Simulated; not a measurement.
# Ce2S, a composed functional: a self-consistent calculation at fixed positions

Program: an electronic-structure code (development build), plane waves with its own PAW datasets. The cell is a known structure type with other elements put in, at an estimated volume. It was generated, and needn't be a real material.

## Input

Lengths are in Å, energies in eV and positions fractional. Keys for the starting density, mixing and convergence are left out.

```yaml
crystal:
  lattice:
    - [0.0, 3.480209, 3.480209]
    - [3.480209, 0.0, 3.480209]
    - [3.480209, 3.480209, 0.0]
  atoms:
    - { symbol: Ce, position: [0.25, 0.25, 0.25] }
    - { symbol: Ce, position: [0.75, 0.75, 0.75] }
    - { symbol: S, position: [0.0, 0.0, 0.0] }
kpoints:
  mp_grid: { grid: [5, 5, 5], shift: [0.0, 0.0, 0.0] }
magnetization:
  spin_polarized: false
scf:
  occupations: { method: fermi_dirac }
  lower_state_search: "off"
hamiltonian:
  pseudopotentials: { kind: paw }
  xc: { exchange: { pbe: 0.61, b88: 0.39 }, correlation: lda }
basis:
  ecutwfc: 420
```

## Result

- Free energy: -14225.5412 eV per cell, -4741.8471 eV per atom (its zero depends on the PAW datasets)
- Energy extrapolated to zero smearing: -14225.2708 eV per cell
- Valence electrons: 30
- k-points at the start of the run: 10
- Spin: not polarised

Electrons near each atom are the smooth valence density's integral over a sphere (radii in Å: Ce 1.40, S 1.32). The spheres may overlap, only waves up to 11 Å⁻¹ are summed, and the values aren't ionic charges.

| Atom | Electrons |
|---|---|
| Ce 1 | 9.47 |
| Ce 2 | 9.47 |
| S 3 | 5.46 |

Long-wave Fourier components of the smooth valence density, as its integral over the cell times exp(-iG·r), in electrons:

| h k l | d, Å | Re | Im |
|---|---|---|---|
| 0 0 1 | 4.019 | 3.81 | 0.00 |
| 0 1 0 | 4.019 | 3.81 | 0.00 |
| 1 0 0 | 4.019 | 3.81 | 0.00 |
| 1 1 1 | 4.019 | 3.81 | 0.00 |
| 0 1 1 | 3.480 | -8.13 | 0.00 |
| 1 0 1 | 3.480 | -8.13 | 0.00 |
| 1 1 0 | 3.480 | -8.13 | 0.00 |
| 0 1 -1 | 2.461 | 7.96 | 0.00 |
| 1 0 -1 | 2.461 | 7.96 | 0.00 |
| 1 1 2 | 2.461 | 7.96 | 0.00 |
| 1 2 1 | 2.461 | 7.96 | 0.00 |
| 1 -1 0 | 2.461 | 7.96 | 0.00 |
| 2 1 1 | 2.461 | 7.96 | 0.00 |
| 0 1 2 | 2.099 | 0.95 | 0.00 |

This state isn't known to be the ground state.
